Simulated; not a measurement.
# Zr2H2Br2, PBE: a self-consistent calculation at fixed positions

Program: an electronic-structure code (development build), plane waves with its own PAW datasets. The cell is a known structure type with other elements put in, at an estimated volume. It was generated, and needn't be a real material.

## Input

Lengths are in Å, energies in eV and positions fractional. Keys for the starting density, mixing and convergence are left out.

```yaml
crystal:
  lattice:
    - [3.626387, 0.0, 0.0]
    - [0.0, 3.626387, 0.0]
    - [0.0, 0.0, 7.436066]
  atoms:
    - { symbol: Zr, position: [0.0, 0.5, 0.14] }
    - { symbol: Zr, position: [0.5, 0.0, 0.86] }
    - { symbol: H, position: [0.0, 0.0, 0.0] }
    - { symbol: H, position: [0.5, 0.5, 0.0] }
    - { symbol: Br, position: [0.0, 0.5, 0.67] }
    - { symbol: Br, position: [0.5, 0.0, 0.33] }
kpoints:
  mp_grid: { grid: [5, 5, 3], shift: [0.5, 0.5, 0.5] }
magnetization:
  spin_polarized: false
scf:
  occupations: { method: gaussian, width: 0.0388 }
  lower_state_search: "off"
hamiltonian:
  pseudopotentials: { kind: paw }
  xc: pbe
basis:
  ecutwfc: 420
```

## Result

- Free energy: -13968.9206 eV per cell, -2328.1534 eV per atom (its zero depends on the PAW datasets)
- Energy extrapolated to zero smearing: -13968.9194 eV per cell
- Valence electrons: 40
- k-points at the start of the run: 12
- Spin: not polarised

Electrons near each atom are the smooth valence density's integral over a sphere (radii in Å: Zr 1.40, H 0.66, Br 1.40). The spheres may overlap, only waves up to 11 Å⁻¹ are summed, and the values aren't ionic charges.

| Atom | Electrons |
|---|---|
| Zr 1 | 10.08 |
| Zr 2 | 10.08 |
| H 3 | 0.72 |
| H 4 | 0.72 |
| Br 5 | 6.12 |
| Br 6 | 6.12 |

Long-wave Fourier components of the smooth valence density, as the integral over the cell of the density times exp(-iG·r), in electrons:

| h k l | d, Å | Re | Im |
|---|---|---|---|
| 0 0 1 | 7.436 | 9.43 | 0.00 |
| 0 0 2 | 3.718 | -5.09 | 0.00 |
| 0 1 1 | 3.259 | 0.00 | 4.22 |
| 0 1 -1 | 3.259 | 0.00 | -4.22 |
| 1 0 1 | 3.259 | 0.00 | -4.22 |
| 1 0 -1 | 3.259 | 0.00 | 4.22 |
| 0 1 2 | 2.596 | 0.00 | 13.1 |
| 0 1 -2 | 2.596 | 0.00 | -13.1 |
| 1 0 2 | 2.596 | 0.00 | -13.1 |
| 1 0 -2 | 2.596 | 0.00 | 13.1 |
| 1 1 0 | 2.564 | -12.5 | 0.00 |
| 1 -1 0 | 2.564 | -12.5 | 0.00 |
| 0 0 3 | 2.479 | -3.25 | 0.00 |
| 1 1 1 | 2.424 | -2.88 | 0.00 |

This state isn't known to be the ground state.
